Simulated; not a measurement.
# RbSe, r2SCAN0: a self-consistent calculation at fixed positions

Program: an electronic-structure code (development build), plane waves with its own PAW datasets. The cell is a known structure type with other elements put in, at an estimated volume. It was generated, and needn't be a real material.

## Input

Lengths are in Å, energies in eV and positions fractional. Keys for the starting density, mixing and convergence are left out.

```yaml
crystal:
  lattice:
    - [0.0, 3.046663, 3.046663]
    - [3.046663, 0.0, 3.046663]
    - [3.046663, 3.046663, 0.0]
  atoms:
    - { symbol: Rb, position: [0.0, 0.0, 0.0] }
    - { symbol: Se, position: [0.5, 0.5, 0.5] }
kpoints:
  mp_grid: { grid: [3, 3, 3], shift: [0, 0, 0] }
magnetization:
  spin_polarized: false
scf:
  occupations: { method: fermi_dirac }
hamiltonian:
  pseudopotentials: { kind: paw }
  xc: r2scan0
basis:
  ecutwfc: 500
```

## Result

The hybrid ran on the mesh above. Its free energy and density were then corrected to a 5×5×5 mesh, by adding the change that an r2SCAN run showed between the two meshes.

- Free energy: -8755.0321 eV per cell, -4377.5160 eV per atom (its zero depends on the PAW datasets)
- Valence electrons: 25
- k-points at the start of the run: 4
- Spin: not polarised

Electrons near each atom are the smooth valence density's integral over a sphere (radii in Å: Rb 1.40, Se 1.40). The spheres may overlap, only waves up to 11 Å⁻¹ are summed, and the values aren't ionic charges.

| Atom | Electrons |
|---|---|
| Rb 1 | 7.59 |
| Se 2 | 14.90 |

Long-wave Fourier components of the smooth valence density, as the integral over the cell of the density times exp(-iG·r), in electrons:

| h k l | d, Å | Re | Im |
|---|---|---|---|
| 0 0 1 | 3.518 | -6.97 | 0.00 |
| 0 1 0 | 3.518 | -6.97 | 0.00 |
| 1 0 0 | 3.518 | -6.97 | 0.00 |
| 1 1 1 | 3.518 | -6.97 | 0.00 |
| 0 1 1 | 3.047 | 15.3 | 0.00 |
| 1 0 1 | 3.047 | 15.3 | 0.00 |
| 1 1 0 | 3.047 | 15.3 | 0.00 |
| 0 1 -1 | 2.154 | 10.6 | 0.00 |
| 1 0 -1 | 2.154 | 10.6 | 0.00 |
| 1 1 2 | 2.154 | 10.6 | 0.00 |
| 1 2 1 | 2.154 | 10.6 | 0.00 |
| 1 -1 0 | 2.154 | 10.6 | 0.00 |
| 2 1 1 | 2.154 | 10.6 | 0.00 |
| 0 1 2 | 1.837 | -5.72 | 0.00 |

This state isn't known to be the ground state.
